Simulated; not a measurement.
# ScV, r2SCAN with spin-orbit coupling: a self-consistent calculation at fixed positions

Program: an electronic-structure code (development build), plane waves with its own PAW datasets. The cell is a known structure type with other elements put in, then strained and with its atoms displaced. It was generated, and needn't be a real material.

## Input

Lengths are in Å, energies in eV and positions fractional. Keys for the starting density, mixing and convergence are left out.

```yaml
crystal:
  lattice:
    - [3.162488, -0.02407, 0.10172]
    - [-0.02407, 3.113657, 0.050367]
    - [0.10172, 0.050367, 3.216265]
  atoms:
    - { symbol: Sc, position: [0.05442, 0.01601, 0.980015] }
    - { symbol: V, position: [0.483512, 0.478571, 0.474302] }
kpoints:
  mp_grid: { grid: [6, 6, 6], shift: [0.0, 0.5, 0.5] }
magnetization:
  noncollinear: true
  spin_orbit: true
scf:
  occupations: { method: cold, width: 0.0109 }
hamiltonian:
  pseudopotentials: { kind: paw_fr }
  xc: r2scan
basis:
  ecutwfc: 500
```

## Result

- Free energy: -5054.5310 eV per cell, -2527.2655 eV per atom (its zero depends on the PAW datasets)
- Energy extrapolated to zero smearing: -5054.5310 eV per cell
- Valence electrons: 24
- k-points at the start of the run: 108
- Spin: spinor wavefunctions, with every site's spin moment under 0.01 μB

Electrons near each atom are the smooth valence density's integral over a sphere (radii in Å: Sc 1.40, V 1.40). The spheres may overlap, only waves up to 11 Å⁻¹ are summed, and the values aren't ionic charges.

| Atom | Electrons |
|---|---|
| Sc 1 | 10.03 |
| V 2 | 12.30 |

Long-wave Fourier components of the smooth valence density, as its integral over the cell times exp(-iG·r), in electrons:

| h k l | d, Å | Re | Im |
|---|---|---|---|
| 0 0 1 | 3.210 | -1.95 | -0.57 |
| 1 0 0 | 3.157 | -2.34 | -3.15 |
| 0 1 0 | 3.112 | -1.95 | -1.81 |
| 1 0 1 | 2.327 | 11.2 | 0.70 |
| 0 1 1 | 2.272 | 11.0 | 2.02 |
| 1 -1 0 | 2.235 | 11.0 | -1.32 |
| 0 1 -1 | 2.199 | 10.8 | -1.20 |
| 1 1 0 | 2.198 | 10.3 | -0.48 |
| 1 0 -1 | 2.182 | 10.3 | -2.42 |
| 1 1 1 | 1.874 | -1.28 | -3.14 |
| 1 -1 1 | 1.854 | -1.48 | -1.08 |
| 1 -1 -1 | 1.816 | -1.63 | -0.28 |
| 1 1 -1 | 1.759 | -1.96 | -2.18 |
| 0 0 2 | 1.605 | 6.78 | 2.06 |

A later search on this cell and these settings reached a lower state, so the state above isn't the ground state.
